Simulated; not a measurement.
# ZrCs2Cl6, r2SCAN: a self-consistent calculation at fixed positions

Program: an electronic-structure code (development build), plane waves with its own PAW datasets. The cell is a slab in vacuum. It was generated, and needn't be a real material.

## Input

Lengths are in Å, energies in eV and positions fractional. Keys for the starting density, mixing and convergence are left out.

```yaml
crystal:
  lattice:
    - [10.362631, 0.0, 0.0]
    - [9.7e-05, -7.328603, 0.0]
    - [0.0, 0.0, 19.08075292]
  atoms:
    - { symbol: Zr, position: [0.386012, 0.387233, 0.55452492] }
    - { symbol: Cs, position: [0.628914, 0.880926, 0.55107945] }
    - { symbol: Cs, position: [0.124127, 0.88543, 0.55021808] }
    - { symbol: Cl, position: [0.882244, 0.117521, 0.44547508] }
    - { symbol: Cl, position: [0.378258, 0.613945, 0.46207901] }
    - { symbol: Cl, position: [0.388733, 0.156012, 0.46147182] }
    - { symbol: Cl, position: [0.88031, 0.637694, 0.44974422] }
    - { symbol: Cl, position: [0.618695, 0.387943, 0.55208513] }
    - { symbol: Cl, position: [0.146293, 0.387167, 0.54868712] }
kpoints:
  mp_grid: { grid: [2, 3, 1], shift: [0.5, 0.5, 0.0] }
magnetization:
  spin_polarized: false
scf:
  occupations: { method: fermi_dirac, width: 0.0561 }
  lower_state_search: "off"
hamiltonian:
  pseudopotentials: { kind: paw }
  xc: r2scan
efield:
  axis: 3
  dipole_correction: true
basis:
  ecutwfc: 500
```

## Result

- Free energy: -22080.5350 eV per cell, -2453.3928 eV per atom (its zero depends on the PAW datasets)
- Energy extrapolated to zero smearing: -22080.4773 eV per cell
- Valence electrons: 72
- k-points at the start of the run: 3
- Spin: not polarised

Electrons near each atom are the smooth valence density's integral over a sphere (radii in Å: Zr 1.40, Cs 1.40, Cl 1.28). The spheres may overlap, only waves up to 11 Å⁻¹ are summed, and the values aren't ionic charges.

| Atom | Electrons |
|---|---|
| Zr 1 | 9.93 |
| Cs 2 | 6.66 |
| Cs 3 | 6.66 |
| Cl 4 | 6.05 |
| Cl 5 | 6.20 |
| Cl 6 | 6.19 |
| Cl 7 | 6.06 |
| Cl 8 | 6.22 |
| Cl 9 | 6.20 |

Long-wave Fourier components of the smooth valence density, as its integral over the cell times exp(-iG·r), in electrons:

| h k l | d, Å | Re | Im |
|---|---|---|---|
| 0 0 1 | 19.081 | -67.1 | 5.44 |
| 1 0 0 | 10.363 | -8.60 | -7.27 |
| 0 0 2 | 9.540 | 53.9 | -9.33 |
| 1 0 1 | 9.106 | 11.5 | 3.06 |
| 1 0 -1 | 9.106 | 4.84 | 10.9 |
| 0 1 0 | 7.329 | -7.60 | -5.98 |
| 1 0 2 | 7.019 | -12.8 | 0.58 |
| 1 0 -2 | 7.019 | -1.20 | -13.0 |
| 0 1 1 | 6.841 | 8.79 | 3.14 |
| 0 1 -1 | 6.841 | 5.47 | 7.93 |
| 0 0 3 | 6.360 | -35.9 | 10.9 |
| 1 1 0 | 5.984 | 1.74 | 13.0 |
| 1 -1 0 | 5.983 | 12.9 | 0.13 |
| 0 1 2 | 5.812 | -8.86 | -0.06 |

This state isn't known to be the ground state.
